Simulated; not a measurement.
# ReTbEr2O6, PBE: a self-consistent calculation at fixed positions

Program: an electronic-structure code (development build), plane waves with its own PAW datasets. The cell is a known structure type with other elements put in, at an estimated volume. It was generated, and needn't be a real material.

## Input

Lengths are in Å, energies in eV and positions fractional. Keys for the starting density, mixing and convergence are left out.

```yaml
crystal:
  lattice:
    - [0.0, 3.98978359, 3.98978359]
    - [3.98978359, 0.0, 3.98978359]
    - [3.98978359, 3.98978359, 0.0]
  atoms:
    - { symbol: Re, position: [0.0, 0.0, 0.0] }
    - { symbol: Tb, position: [0.5, 0.5, 0.5] }
    - { symbol: Er, position: [0.25, 0.25, 0.25] }
    - { symbol: Er, position: [0.75, 0.75, 0.75] }
    - { symbol: O, position: [0.75, 0.25, 0.25] }
    - { symbol: O, position: [0.25, 0.75, 0.25] }
    - { symbol: O, position: [0.25, 0.75, 0.75] }
    - { symbol: O, position: [0.75, 0.25, 0.75] }
    - { symbol: O, position: [0.25, 0.25, 0.75] }
    - { symbol: O, position: [0.75, 0.75, 0.25] }
kpoints:
  mp_grid: { grid: [4, 4, 4], shift: [0.0, 0.0, 0.0] }
magnetization:
  spin_polarized: true
scf:
  occupations: { method: fermi_dirac, width: 0.0548 }
hamiltonian:
  pseudopotentials: { kind: paw }
  xc: pbe
basis:
  ecutwfc: 420
```

## Result

- Free energy: -48398.2451 eV per cell, -4839.8245 eV per atom (its zero depends on the PAW datasets)
- Energy extrapolated to zero smearing: -48398.1320 eV per cell
- Valence electrons: 114
- k-points at the start of the run: 36 (the crystal's symmetry wasn't imposed)
- Spin: collinear
- Total spin moment of the cell: about 0.6 μB

Electrons near each atom are the smooth valence density's integral over a sphere (radii in Å: Re 1.40, Tb 1.40, Er 1.40, O 0.95). The spheres may overlap, only waves up to 11 Å⁻¹ are summed, and the values aren't ionic charges. The spin moments are the program's own, from other spheres that don't overlap.

| Atom | Electrons | Spin moment, μB |
|---|---|---|
| Re 1 | 14.33 | 1.04 |
| Tb 2 | 18.17 | -5.94 |
| Er 3 | 19.80 | 2.31 |
| Er 4 | 19.80 | 2.31 |
| O 5 | 5.79 | 0.02 |
| O 6 | 5.79 | 0.02 |
| O 7 | 5.79 | 0.02 |
| O 8 | 5.79 | 0.02 |
| O 9 | 5.79 | 0.02 |
| O 10 | 5.79 | 0.02 |

Long-wave Fourier components of the smooth valence density, as its integral over the cell times exp(-iG·r), in electrons:

| h k l | d, Å | Re | Im |
|---|---|---|---|
| 0 0 1 | 4.607 | -3.71 | 0.00 |
| 0 1 0 | 4.607 | -3.71 | 0.00 |
| 1 0 0 | 4.607 | -3.71 | 0.00 |
| 1 1 1 | 4.607 | -3.71 | 0.00 |
| 0 1 1 | 3.990 | 0.87 | 0.00 |
| 1 0 1 | 3.990 | 0.87 | 0.00 |
| 1 1 0 | 3.990 | 0.87 | 0.00 |
| 0 1 -1 | 2.821 | 37.9 | 0.00 |
| 1 0 -1 | 2.821 | 37.9 | 0.00 |
| 1 1 2 | 2.821 | 37.9 | 0.00 |
| 1 2 1 | 2.821 | 37.9 | 0.00 |
| 1 -1 0 | 2.821 | 37.9 | 0.00 |
| 2 1 1 | 2.821 | 37.9 | 0.00 |
| 0 1 2 | 2.406 | -3.20 | 0.00 |

This state isn't known to be the ground state. An open f shell has many self-consistent states, and a run often ends in a higher one.
